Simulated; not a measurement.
# S6Rb4, PBEsol: a self-consistent calculation at fixed positions

Program: an electronic-structure code (development build), plane waves with its own PAW datasets. The cell matches entry 1527164 of the Crystallography Open Database, at 1.015 times its volume per atom.

## Input

Lengths are in Å, energies in eV and positions fractional. Keys for the starting density, mixing and convergence are left out.

```yaml
crystal:
  lattice:
    - [3.77499149, 5.21303563, 0.0]
    - [3.77499149, -5.21303563, 0.0]
    - [0.0, 0.0, -7.80724314]
  atoms:
    - { symbol: S, position: [0.0629, 0.3855, 0.1508] }
    - { symbol: S, position: [0.9371, 0.6145, 0.6508] }
    - { symbol: S, position: [0.6145, 0.9371, 0.1508] }
    - { symbol: S, position: [0.3855, 0.0629, 0.6508] }
    - { symbol: Rb, position: [0.57, 0.43, 0.3167] }
    - { symbol: Rb, position: [0.43, 0.57, 0.8167] }
    - { symbol: Rb, position: [0.1049, 0.8951, 0.0391] }
    - { symbol: Rb, position: [0.8951, 0.1049, 0.5391] }
    - { symbol: S, position: [0.7947, 0.2053, 0.0] }
    - { symbol: S, position: [0.2053, 0.7947, 0.5] }
kpoints:
  mp_grid: { grid: [3, 3, 3], shift: [0.0, 0.0, 0.5] }
magnetization:
  spin_polarized: false
scf:
  occupations: { method: fermi_dirac }
hamiltonian:
  pseudopotentials: { kind: paw }
  xc: pbesol
basis:
  ecutwfc: 420
```

## Result

- Free energy: -18185.4888 eV per cell, -1818.5489 eV per atom (its zero depends on the PAW datasets)
- Energy extrapolated to zero smearing: -18185.4882 eV per cell
- Valence electrons: 72
- k-points at the start of the run: 8
- Spin: not polarised

Electrons near each atom are the smooth valence density's integral over a sphere (radii in Å: S 1.32, Rb 1.40). The spheres may overlap, only waves up to 11 Å⁻¹ are summed, and the values aren't ionic charges.

| Atom | Electrons |
|---|---|
| S 1 | 5.33 |
| S 2 | 5.33 |
| S 3 | 5.33 |
| S 4 | 5.33 |
| Rb 5 | 7.45 |
| Rb 6 | 7.45 |
| Rb 7 | 7.47 |
| Rb 8 | 7.47 |
| S 9 | 5.42 |
| S 10 | 5.42 |

Long-wave Fourier components of the smooth valence density, as its integral over the cell times exp(-iG·r), in electrons:

| h k l | d, Å | Re | Im |
|---|---|---|---|
| 0 1 0 | 6.115 | 2.91 | 0.00 |
| 1 0 0 | 6.115 | 2.91 | 0.00 |
| 1 -1 0 | 5.213 | -4.15 | 0.00 |
| 0 1 1 | 4.814 | -5.00 | 0.16 |
| 0 1 -1 | 4.814 | 5.00 | 0.16 |
| 1 0 1 | 4.814 | 5.00 | -0.16 |
| 1 0 -1 | 4.814 | -5.00 | -0.16 |
| 1 -1 1 | 4.335 | 0.76 | 5.42 |
| 1 -1 -1 | 4.335 | -0.76 | 5.42 |
| 0 0 2 | 3.904 | 4.82 | -11.2 |
| 1 1 0 | 3.775 | 14.4 | 0.00 |
| 0 1 2 | 3.290 | 13.2 | -10.6 |
| 0 1 -2 | 3.290 | 13.2 | 10.6 |
| 1 0 2 | 3.290 | 13.2 | -10.6 |

This state isn't known to be the ground state.
